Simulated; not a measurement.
# KNi2Ge2, a composed functional: a self-consistent calculation at fixed positions

Program: an electronic-structure code (development build), plane waves with its own PAW datasets. The cell is a known structure type with other elements put in, at an estimated volume. It was generated, and needn't be a real material.

## Input

Lengths are in Å, energies in eV and positions fractional. Keys for the starting density, mixing and convergence are left out.

```yaml
crystal:
  lattice:
    - [0.0, 4.2583, 0.0]
    - [4.2583, 0.0, 0.0]
    - [2.12915, 2.12915, -5.616332]
  atoms:
    - { symbol: K, position: [0.0, 0.0, 0.0] }
    - { symbol: Ni, position: [0.75, 0.25, 0.5] }
    - { symbol: Ni, position: [0.25, 0.75, 0.5] }
    - { symbol: Ge, position: [0.33842, 0.33842, 0.32316] }
    - { symbol: Ge, position: [0.66158, 0.66158, 0.67684] }
kpoints:
  mp_grid: { grid: [5, 5, 3], shift: [0.0, 0.0, 0.5] }
magnetization:
  spin_polarized: false
scf:
  occupations: { method: fermi_dirac }
  lower_state_search: "off"
hamiltonian:
  pseudopotentials: { kind: paw }
  xc: { exchange: r2scan, correlation: pbe }
basis:
  ecutwfc: 500
```

## Result

- Free energy: -21837.0184 eV per cell, -4367.4037 eV per atom (its zero depends on the PAW datasets)
- Energy extrapolated to zero smearing: -21836.9626 eV per cell
- Valence electrons: 73
- k-points at the start of the run: 24
- Spin: not polarised

Electrons near each atom are the smooth valence density's integral over a sphere (radii in Å: K 1.40, Ni 1.38, Ge 1.40). The spheres may overlap, only waves up to 11 Å⁻¹ are summed, and the values aren't ionic charges.

| Atom | Electrons |
|---|---|
| K 1 | 7.82 |
| Ni 2 | 17.80 |
| Ni 3 | 17.80 |
| Ge 4 | 13.13 |
| Ge 5 | 13.13 |

Long-wave Fourier components of the smooth valence density, as its integral over the cell times exp(-iG·r), in electrons:

| h k l | d, Å | Re | Im |
|---|---|---|---|
| 0 0 1 | 5.616 | -36.7 | 0.00 |
| 0 1 0 | 3.982 | -5.49 | 0.00 |
| 0 1 1 | 3.982 | -5.50 | 0.00 |
| 1 0 0 | 3.982 | -5.49 | 0.00 |
| 1 0 1 | 3.982 | -5.50 | 0.00 |
| 1 1 1 | 3.011 | -2.87 | 0.00 |
| 1 -1 0 | 3.011 | -2.87 | 0.00 |
| 0 1 2 | 2.812 | 23.2 | 0.00 |
| 0 1 -1 | 2.812 | 23.2 | 0.00 |
| 1 0 2 | 2.812 | 23.2 | 0.00 |
| 1 0 -1 | 2.812 | 23.2 | 0.00 |
| 0 0 2 | 2.808 | 19.7 | 0.00 |
| 1 1 0 | 2.654 | 22.1 | 0.00 |
| 1 1 2 | 2.654 | 22.1 | 0.00 |

This state isn't known to be the ground state.
